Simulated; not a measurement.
# PdSr2O3, LDA with spin-orbit coupling: a self-consistent calculation at fixed positions

Program: an electronic-structure code (development build), plane waves with its own PAW datasets. The cell is strained, with displaced atoms. It was generated, and needn't be a real material.

## Input

Lengths are in Å, energies in eV and positions fractional. Keys for the starting density, mixing and convergence are left out.

```yaml
crystal:
  lattice:
    - [-0.058667, 3.869068, -0.015982]
    - [3.403668, -0.052067, 0.032991]
    - [1.612565, 1.934268, -6.330691]
  atoms:
    - { symbol: Pd, position: [0.532499, 0.991828, 0.010766], spin: 1, spin_axis: [0.23668, 0.2839, -0.92918] }
    - { symbol: Sr, position: [0.183902, 0.671019, 0.678861] }
    - { symbol: Sr, position: [0.897247, 0.362061, 0.292254] }
    - { symbol: O, position: [0.317877, 0.863077, 0.338938] }
    - { symbol: O, position: [0.624413, 0.216761, 0.683572] }
    - { symbol: O, position: [0.072069, 0.979162, 0.966646] }
kpoints:
  mp_grid: { grid: [5, 5, 3], shift: [0.0, 0.5, 0.0] }
magnetization:
  noncollinear: true
  spin_orbit: true
scf:
  occupations: { method: fermi_dirac }
hamiltonian:
  pseudopotentials: { kind: paw_fr }
  xc: lda
basis:
  ecutwfc: 420
```

## Result

- Free energy: -15406.8364 eV per cell, -2567.8061 eV per atom (its zero depends on the PAW datasets)
- Energy extrapolated to zero smearing: -15406.8281 eV per cell
- Valence electrons: 56
- k-points at the start of the run: 75
- Spin: spinor wavefunctions, with every site's spin moment under 0.01 μB

Electrons near each atom are the smooth valence density's integral over a sphere (radii in Å: Pd 1.40, Sr 1.40, O 0.95). The spheres may overlap, only waves up to 11 Å⁻¹ are summed, and the values aren't ionic charges.

| Atom | Electrons |
|---|---|
| Pd 1 | 17.73 |
| Sr 2 | 8.38 |
| Sr 3 | 8.22 |
| O 4 | 5.67 |
| O 5 | 5.62 |
| O 6 | 5.73 |

Long-wave Fourier components of the smooth valence density, as the integral over the cell of the density times exp(-iG·r), in electrons:

| h k l | d, Å | Re | Im |
|---|---|---|---|
| 0 0 1 | 6.338 | 10.7 | 0.04 |
| 1 0 1 | 3.707 | -6.58 | 0.93 |
| 1 0 0 | 3.691 | -7.17 | -2.40 |
| 0 1 0 | 3.301 | 15.2 | 0.84 |
| 0 1 1 | 3.270 | 15.9 | -0.33 |
| 0 0 2 | 3.169 | 3.54 | -0.47 |
| 1 0 2 | 2.864 | -6.06 | 4.64 |
| 1 0 -1 | 2.842 | -7.04 | 3.79 |
| 0 1 -1 | 2.675 | 13.9 | 0.93 |
| 0 1 2 | 2.626 | 13.7 | 4.93 |
| 1 -1 0 | 2.594 | -21.3 | -1.87 |
| 1 1 1 | 2.517 | -20.5 | 4.75 |
| 1 -1 1 | 2.417 | 1.67 | 3.04 |
| 1 -1 -1 | 2.384 | -2.41 | -0.19 |

This state isn't known to be the ground state.
